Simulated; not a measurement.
# Ge2Se2La2, RPBE: a self-consistent calculation at fixed positions

Program: an electronic-structure code (development build), plane waves with its own PAW datasets. The cell is a known structure type with other elements put in, then strained and with its atoms displaced. It was generated, and needn't be a real material.

## Input

Lengths are in Å, energies in eV and positions fractional. Keys for the starting density, mixing and convergence are left out.

```yaml
crystal:
  lattice:
    - [-0.094911, 4.295695, -0.032372]
    - [4.3964, -0.094911, -0.155414]
    - [2.443572, 2.161387, -8.312031]
  atoms:
    - { symbol: Ge, position: [0.075687, 0.108199, 0.745139] }
    - { symbol: Ge, position: [0.857256, 0.8512, 0.276061] }
    - { symbol: Se, position: [0.458336, 0.062771, 0.983771] }
    - { symbol: Se, position: [0.00449, 0.485795, 0.00992] }
    - { symbol: La, position: [0.366715, 0.367533, 0.301659] }
    - { symbol: La, position: [0.66252, 0.630068, 0.665134] }
kpoints:
  mp_grid: { grid: [4, 4, 3], shift: [0.5, 0.0, 0.5] }
magnetization:
  spin_polarized: false
scf:
  occupations: { method: fermi_dirac }
  lower_state_search: "off"
hamiltonian:
  pseudopotentials: { kind: paw }
  xc: rpbe
basis:
  ecutwfc: 420
```

## Result

- Free energy: -32073.4402 eV per cell, -5345.5734 eV per atom (its zero depends on the PAW datasets)
- Energy extrapolated to zero smearing: -32073.3513 eV per cell
- Valence electrons: 82
- k-points at the start of the run: 24
- Spin: not polarised

Electrons near each atom are the smooth valence density's integral over a sphere (radii in Å: Ge 1.40, Se 1.40, La 1.40). The spheres may overlap, only waves up to 11 Å⁻¹ are summed, and the values aren't ionic charges.

| Atom | Electrons |
|---|---|
| Ge 1 | 12.82 |
| Ge 2 | 12.89 |
| Se 3 | 14.86 |
| Se 4 | 14.87 |
| La 5 | 8.23 |
| La 6 | 8.23 |

Long-wave Fourier components of the smooth valence density, as its integral over the cell times exp(-iG·r), in electrons:

| h k l | d, Å | Re | Im |
|---|---|---|---|
| 0 0 1 | 8.202 | 19.7 | -0.08 |
| 0 1 1 | 4.314 | 9.46 | -3.76 |
| 1 0 1 | 4.170 | 7.27 | -3.98 |
| 0 1 0 | 4.163 | 6.10 | -4.13 |
| 1 0 0 | 4.135 | 10.2 | 0.70 |
| 0 0 2 | 4.101 | -4.60 | 2.30 |
| 0 1 2 | 3.547 | -7.49 | 0.52 |
| 1 0 2 | 3.405 | -7.55 | -7.31 |
| 1 0 -1 | 3.348 | -4.86 | -7.24 |
| 0 1 -1 | 3.307 | -8.41 | -11.2 |
| 1 -1 0 | 3.138 | 7.99 | -4.72 |
| 1 1 1 | 3.001 | 4.13 | 5.63 |
| 1 -1 -1 | 2.969 | -23.3 | -4.22 |
| 1 -1 1 | 2.894 | -24.5 | -5.48 |

This state isn't known to be the ground state.
